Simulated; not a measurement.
# VF3K, a composed functional: a self-consistent calculation at fixed positions

Program: an electronic-structure code (development build), plane waves with its own PAW datasets. The cell is strained, with displaced atoms. It was generated, and needn't be a real material.

## Input

Lengths are in Å, energies in eV and positions fractional. Keys for the starting density, mixing and convergence are left out.

```yaml
crystal:
  lattice:
    - [4.158394, 0.017833, -0.000423]
    - [0.017833, 4.208973, -0.040382]
    - [-0.000423, -0.040382, 4.149918]
  atoms:
    - { symbol: V, position: [0.538408, 0.523835, 0.564871] }
    - { symbol: F, position: [0.437215, 0.469232, 0.003257] }
    - { symbol: F, position: [0.00152, 0.46623, 0.514696] }
    - { symbol: F, position: [0.43385, 0.997462, 0.484286] }
    - { symbol: K, position: [0.000543, 0.994009, 0.038126] }
kpoints:
  mp_grid: { grid: [4, 4, 4], shift: [0.5, 0.5, 0.5] }
magnetization:
  spin_polarized: false
scf:
  occupations: { method: gaussian, width: 0.0453 }
  lower_state_search: "off"
hamiltonian:
  pseudopotentials: { kind: paw }
  xc: { exchange: r2scan, correlation: pbe }
basis:
  ecutwfc: 500
```

## Result

- Free energy: -6891.7968 eV per cell, -1378.3594 eV per atom (its zero depends on the PAW datasets)
- Energy extrapolated to zero smearing: -6891.7946 eV per cell
- Valence electrons: 43
- k-points at the start of the run: 32
- Spin: not polarised

Electrons near each atom are the smooth valence density's integral over a sphere (radii in Å: V 1.40, F 0.96, K 1.40). The spheres may overlap, only waves up to 11 Å⁻¹ are summed, and the values aren't ionic charges.

| Atom | Electrons |
|---|---|
| V 1 | 12.35 |
| F 2 | 6.79 |
| F 3 | 6.77 |
| F 4 | 6.75 |
| K 5 | 7.84 |

Long-wave Fourier components of the smooth valence density, as its integral over the cell times exp(-iG·r), in electrons:

| h k l | d, Å | Re | Im |
|---|---|---|---|
| 0 1 0 | 4.208 | -9.44 | -0.68 |
| 1 0 0 | 4.158 | -8.61 | -2.64 |
| 0 0 1 | 4.149 | -9.14 | 2.28 |
| 0 1 -1 | 2.984 | 7.26 | 4.45 |
| 1 1 0 | 2.970 | 6.79 | -3.39 |
| 1 -1 0 | 2.945 | 8.23 | -0.80 |
| 1 0 -1 | 2.937 | 7.78 | 1.59 |
| 1 0 1 | 2.937 | 5.52 | -4.95 |
| 0 1 1 | 2.926 | 6.34 | -6.26 |
| 1 1 -1 | 2.431 | 9.79 | 6.76 |
| 1 -1 1 | 2.417 | 11.1 | 4.07 |
| 1 1 1 | 2.400 | 12.0 | 9.74 |
| 1 -1 -1 | 2.387 | 11.1 | 0.40 |
| 0 2 0 | 2.104 | 21.0 | 1.93 |

This state isn't known to be the ground state.
